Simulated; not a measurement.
# Se4Ni6Bi4O, PBE: a self-consistent calculation at fixed positions

Program: an electronic-structure code (development build), plane waves with its own PAW datasets. The cell is a crystal's, with a point defect. It was generated, and needn't be a real material.

## Input

Lengths are in Å, energies in eV and positions fractional. Keys for the starting density, mixing and convergence are left out.

```yaml
crystal:
  lattice:
    - [5.613306, 3.992598, -0.017558]
    - [5.706326, -4.120109, 0.011737]
    - [-0.014017, -4.034526, -5.770147]
  atoms:
    - { symbol: Se, position: [0.478171, 0.744765, 0.183652] }
    - { symbol: Se, position: [0.078101, 0.688302, 0.817104] }
    - { symbol: Se, position: [0.464174, 0.254009, 0.759563] }
    - { symbol: Se, position: [0.92718, 0.347443, 0.156738] }
    - { symbol: Ni, position: [0.989309, 0.007342, 0.483936] }
    - { symbol: Ni, position: [0.514037, 0.488733, 0.52948] }
    - { symbol: Bi, position: [0.486943, 0.259436, 0.257368] }
    - { symbol: Bi, position: [0.505348, 0.823334, 0.676778] }
    - { symbol: Ni, position: [0.232882, 0.013781, 0.199954] }
    - { symbol: Ni, position: [0.834926, 0.936693, 0.860113] }
    - { symbol: Bi, position: [0.982112, 0.296725, 0.710365] }
    - { symbol: Bi, position: [0.000995, 0.77259, 0.25623] }
    - { symbol: Ni, position: [0.783936, 0.680979, 0.498901] }
    - { symbol: Ni, position: [0.257124, 0.217677, 0.536527] }
    - { symbol: O, position: [0.560686, 0.467031, 0.979275] }
kpoints:
  mp_grid: { grid: [3, 3, 3], shift: [0.0, 0.0, 0.5] }
magnetization:
  spin_polarized: false
scf:
  occupations: { method: cold, width: 0.0327 }
  lower_state_search: "off"
hamiltonian:
  pseudopotentials: { kind: paw }
  xc: pbe
basis:
  ecutwfc: 420
```

## Result

- Free energy: -107063.9797 eV per cell, -7137.5986 eV per atom (its zero depends on the PAW datasets)
- Energy extrapolated to zero smearing: -107063.9790 eV per cell
- Valence electrons: 238
- k-points at the start of the run: 14
- Spin: not polarised

Electrons near each atom are the smooth valence density's integral over a sphere (radii in Å: Se 1.40, Ni 1.38, Bi 1.40, O 0.95). The spheres may overlap, only waves up to 11 Å⁻¹ are summed, and the values aren't ionic charges.

| Atom | Electrons |
|---|---|
| Se 1 | 15.27 |
| Se 2 | 15.20 |
| Se 3 | 15.93 |
| Se 4 | 15.02 |
| Ni 5 | 17.62 |
| Ni 6 | 17.97 |
| Bi 7 | 12.72 |
| Bi 8 | 12.90 |
| Ni 9 | 17.87 |
| Ni 10 | 18.02 |
| Bi 11 | 13.02 |
| Bi 12 | 12.96 |
| Ni 13 | 18.10 |
| Ni 14 | 18.61 |
| O 15 | 5.52 |

Long-wave Fourier components of the smooth valence density, as its integral over the cell times exp(-iG·r), in electrons:

| h k l | d, Å | Re | Im |
|---|---|---|---|
| 0 1 0 | 5.804 | 11.3 | 1.46 |
| 0 0 1 | 5.785 | -33.4 | 3.50 |
| 0 1 1 | 5.746 | 9.19 | 1.02 |
| 1 0 0 | 5.683 | 5.15 | -2.74 |
| 1 0 -1 | 5.682 | 19.1 | 2.85 |
| 1 1 0 | 5.658 | 1.08 | -5.73 |
| 1 1 -1 | 4.065 | 41.8 | 18.4 |
| 1 -1 -1 | 4.056 | -30.6 | 4.89 |
| 1 1 1 | 4.025 | -24.8 | 0.08 |
| 0 1 -1 | 3.355 | 0.91 | 11.9 |
| 0 2 1 | 3.332 | 0.87 | 14.5 |
| 1 -1 0 | 3.332 | 49.6 | -23.9 |
| 0 1 2 | 3.321 | -32.8 | 12.1 |
| 1 0 1 | 3.320 | -6.98 | 2.16 |

This state isn't known to be the ground state.
